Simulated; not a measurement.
# Sn2Ta6, a composed functional: a self-consistent calculation at fixed positions

Program: an electronic-structure code (development build), plane waves with its own PAW datasets. The cell is a known structure type with other elements put in, then strained and with its atoms displaced. It was generated, and needn't be a real material.

## Input

Lengths are in Å, energies in eV and positions fractional. Keys for the starting density, mixing and convergence are left out.

```yaml
crystal:
  lattice:
    - [3.258675, 5.7946, 0.024062]
    - [-6.39235, -0.072176, -0.021908]
    - [0.017633, 0.012182, 5.031641]
  atoms:
    - { symbol: Sn, position: [0.602221, 0.307358, 0.255453] }
    - { symbol: Sn, position: [0.35486, 0.628156, 0.765011] }
    - { symbol: Ta, position: [0.642723, 0.840951, 0.258016] }
    - { symbol: Ta, position: [0.833449, 0.597755, 0.676571] }
    - { symbol: Ta, position: [0.217946, 0.91529, 0.195689] }
    - { symbol: Ta, position: [0.314947, 0.12378, 0.701656] }
    - { symbol: Ta, position: [0.18839, 0.320451, 0.234262] }
    - { symbol: Ta, position: [0.854022, 0.184607, 0.721644] }
kpoints:
  mp_grid: { grid: [3, 3, 4], shift: [0.0, 0.0, 0.0] }
magnetization:
  spin_polarized: false
scf:
  occupations: { method: fermi_dirac, width: 0.0776 }
  lower_state_search: "off"
hamiltonian:
  pseudopotentials: { kind: paw }
  xc:
    exchange: { pbe: { weight: 1.0, kappa: 0.495, mu: 0.2635 } }
    correlation: lda
basis:
  ecutwfc: 420
```

## Result

- Free energy: -72553.1592 eV per cell, -9069.1449 eV per atom (its zero depends on the PAW datasets)
- Energy extrapolated to zero smearing: -72553.0664 eV per cell
- Valence electrons: 106
- k-points at the start of the run: 19
- Spin: not polarised

Electrons near each atom are the smooth valence density's integral over a sphere (radii in Å: Sn 1.40, Ta 1.40). The spheres may overlap, only waves up to 11 Å⁻¹ are summed, and the values aren't ionic charges.

| Atom | Electrons |
|---|---|
| Sn 1 | 12.62 |
| Sn 2 | 12.36 |
| Ta 3 | 10.95 |
| Ta 4 | 11.04 |
| Ta 5 | 11.33 |
| Ta 6 | 11.17 |
| Ta 7 | 11.15 |
| Ta 8 | 11.04 |

Long-wave Fourier components of the smooth valence density, as its integral over the cell times exp(-iG·r), in electrons:

| h k l | d, Å | Re | Im |
|---|---|---|---|
| 1 0 0 | 5.757 | -9.59 | -6.38 |
| 1 -1 0 | 5.641 | 1.73 | -2.99 |
| 0 1 0 | 5.536 | 1.14 | -8.85 |
| 0 0 1 | 5.032 | -4.76 | -1.12 |
| 1 0 1 | 3.797 | -2.03 | 1.07 |
| 1 0 -1 | 3.780 | 0.05 | -14.8 |
| 1 -1 1 | 3.771 | -5.85 | -1.37 |
| 1 -1 -1 | 3.740 | 3.84 | 8.33 |
| 0 1 -1 | 3.731 | 5.90 | 10.4 |
| 0 1 1 | 3.717 | -1.95 | -5.97 |
| 2 -1 0 | 3.323 | -0.35 | -5.02 |
| 1 1 0 | 3.259 | 0.49 | -7.83 |
| 1 -2 0 | 3.196 | 5.53 | -3.35 |
| 2 0 0 | 2.879 | -20.5 | 3.29 |

This state isn't known to be the ground state.
